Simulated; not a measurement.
# Cd8Se4, r2SCAN: a self-consistent calculation at fixed positions

Program: an electronic-structure code (development build), plane waves with its own PAW datasets. The cell is a known structure type with other elements put in, at an estimated volume. It was generated, and needn't be a real material.

## Input

Lengths are in Å, energies in eV and positions fractional. Keys for the starting density, mixing and convergence are left out.

```yaml
crystal:
  lattice:
    - [4.517849, 0.0, 0.0]
    - [0.0, 7.380221, 0.0]
    - [-1.398888, 0.0, 8.28833]
  atoms:
    - { symbol: Cd, position: [0.758, 0.015, 0.305] }
    - { symbol: Cd, position: [0.742, 0.515, 0.195] }
    - { symbol: Cd, position: [0.242, 0.985, 0.695] }
    - { symbol: Cd, position: [0.258, 0.485, 0.805] }
    - { symbol: Cd, position: [0.285, 0.32, 0.435] }
    - { symbol: Cd, position: [0.215, 0.82, 0.065] }
    - { symbol: Cd, position: [0.715, 0.68, 0.565] }
    - { symbol: Cd, position: [0.785, 0.18, 0.935] }
    - { symbol: Se, position: [0.359, 0.239, 0.134] }
    - { symbol: Se, position: [0.141, 0.739, 0.366] }
    - { symbol: Se, position: [0.641, 0.761, 0.866] }
    - { symbol: Se, position: [0.859, 0.261, 0.634] }
kpoints:
  mp_grid: { grid: [4, 3, 2], shift: [0.5, 0.5, 0.5] }
magnetization:
  spin_polarized: false
scf:
  occupations: { method: fermi_dirac }
  lower_state_search: "off"
hamiltonian:
  pseudopotentials: { kind: paw }
  xc: r2scan
basis:
  ecutwfc: 500
```

## Result

- Free energy: -88057.9365 eV per cell, -7338.1614 eV per atom (its zero depends on the PAW datasets)
- Energy extrapolated to zero smearing: -88057.8981 eV per cell
- Valence electrons: 224
- k-points at the start of the run: 8
- Spin: not polarised

Electrons near each atom are the smooth valence density's integral over a sphere (radii in Å: Cd 1.40, Se 1.40). The spheres may overlap, only waves up to 11 Å⁻¹ are summed, and the values aren't ionic charges.

| Atom | Electrons |
|---|---|
| Cd 1 | 18.70 |
| Cd 2 | 18.70 |
| Cd 3 | 18.70 |
| Cd 4 | 18.70 |
| Cd 5 | 18.71 |
| Cd 6 | 18.71 |
| Cd 7 | 18.71 |
| Cd 8 | 18.71 |
| Se 9 | 15.05 |
| Se 10 | 15.05 |
| Se 11 | 15.05 |
| Se 12 | 15.05 |

Long-wave Fourier components of the smooth valence density, as its integral over the cell times exp(-iG·r), in electrons:

| h k l | d, Å | Re | Im |
|---|---|---|---|
| 0 1 1 | 5.512 | 6.33 | 0.00 |
| 0 1 -1 | 5.512 | 6.33 | 0.00 |
| 1 0 -1 | 4.228 | -15.6 | 0.00 |
| 0 0 2 | 4.144 | -11.3 | 0.00 |
| 1 1 0 | 3.814 | 6.64 | 0.00 |
| 1 -1 0 | 3.814 | 6.64 | 0.00 |
| 0 2 0 | 3.690 | -27.6 | 0.00 |
| 1 0 1 | 3.677 | -4.45 | 0.00 |
| 1 1 -1 | 3.669 | -5.47 | 0.00 |
| 1 -1 -1 | 3.669 | 5.47 | 0.00 |
| 0 1 2 | 3.614 | -4.83 | 0.00 |
| 0 1 -2 | 3.614 | 4.83 | 0.00 |
| 0 2 1 | 3.371 | 2.69 | 0.00 |
| 0 2 -1 | 3.371 | -2.69 | 0.00 |

This state isn't known to be the ground state.
